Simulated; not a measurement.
# HSnGaCa, a composed functional: a self-consistent calculation at fixed positions

Program: an electronic-structure code (development build), plane waves with its own PAW datasets. The cell matches entry 4124019 of the Crystallography Open Database, at 1.002 times its volume per atom.

## Input

Lengths are in Å, energies in eV and positions fractional. Keys for the starting density, mixing and convergence are left out.

```yaml
crystal:
  lattice:
    - [2.194092, 3.800274, 0.0]
    - [-2.194092, 3.800274, 0.0]
    - [0.0, 0.0, 4.97128]
  atoms:
    - { symbol: H, position: [0.6667, 0.6666, 0.964] }
    - { symbol: Sn, position: [0.3333, 0.3334, 0.4465] }
    - { symbol: Ga, position: [0.6667, 0.6666, 0.6164] }
    - { symbol: Ca, position: [0.0, 0.0, 0.0] }
kpoints:
  mp_grid: { grid: [5, 5, 4], shift: [0.0, 0.0, 0.5] }
magnetization:
  spin_polarized: false
scf:
  occupations: { method: gaussian, width: 0.2151 }
  lower_state_search: "off"
hamiltonian:
  pseudopotentials: { kind: paw }
  xc: { exchange: slater, correlation: pbe }
basis:
  ecutwfc: 420
```

## Result

- Free energy: -11263.3562 eV per cell, -2815.8391 eV per atom (its zero depends on the PAW datasets)
- Energy extrapolated to zero smearing: -11263.3523 eV per cell
- Valence electrons: 38
- k-points at the start of the run: 30
- Spin: not polarised

Electrons near each atom are the smooth valence density's integral over a sphere (radii in Å: H 0.66, Sn 1.40, Ga 1.40, Ca 1.40). The spheres may overlap, only waves up to 11 Å⁻¹ are summed, and the values aren't ionic charges.

| Atom | Electrons |
|---|---|
| H 1 | 0.59 |
| Sn 2 | 12.35 |
| Ga 3 | 12.19 |
| Ca 4 | 8.39 |

Long-wave Fourier components of the smooth valence density, as its integral over the cell times exp(-iG·r), in electrons:

| h k l | d, Å | Re | Im |
|---|---|---|---|
| 0 0 1 | 4.971 | -10.4 | 3.94 |
| 0 1 0 | 3.800 | -3.79 | 1.00 |
| 1 0 0 | 3.800 | -3.78 | 1.00 |
| 1 1 0 | 3.800 | -3.78 | -1.00 |
| 0 1 1 | 3.019 | 4.75 | -0.38 |
| 0 1 -1 | 3.019 | 20.2 | 3.10 |
| 1 0 1 | 3.019 | 4.74 | -0.38 |
| 1 0 -1 | 3.019 | 20.2 | 3.10 |
| 1 1 1 | 3.019 | 20.2 | -3.10 |
| 1 1 -1 | 3.019 | 4.74 | 0.38 |
| 0 0 2 | 2.486 | 11.3 | -3.61 |
| 1 -1 0 | 2.194 | 17.7 | 0.00 |
| 1 2 0 | 2.194 | 17.7 | 0.00 |
| 2 1 0 | 2.194 | 17.7 | 0.00 |

This state isn't known to be the ground state.
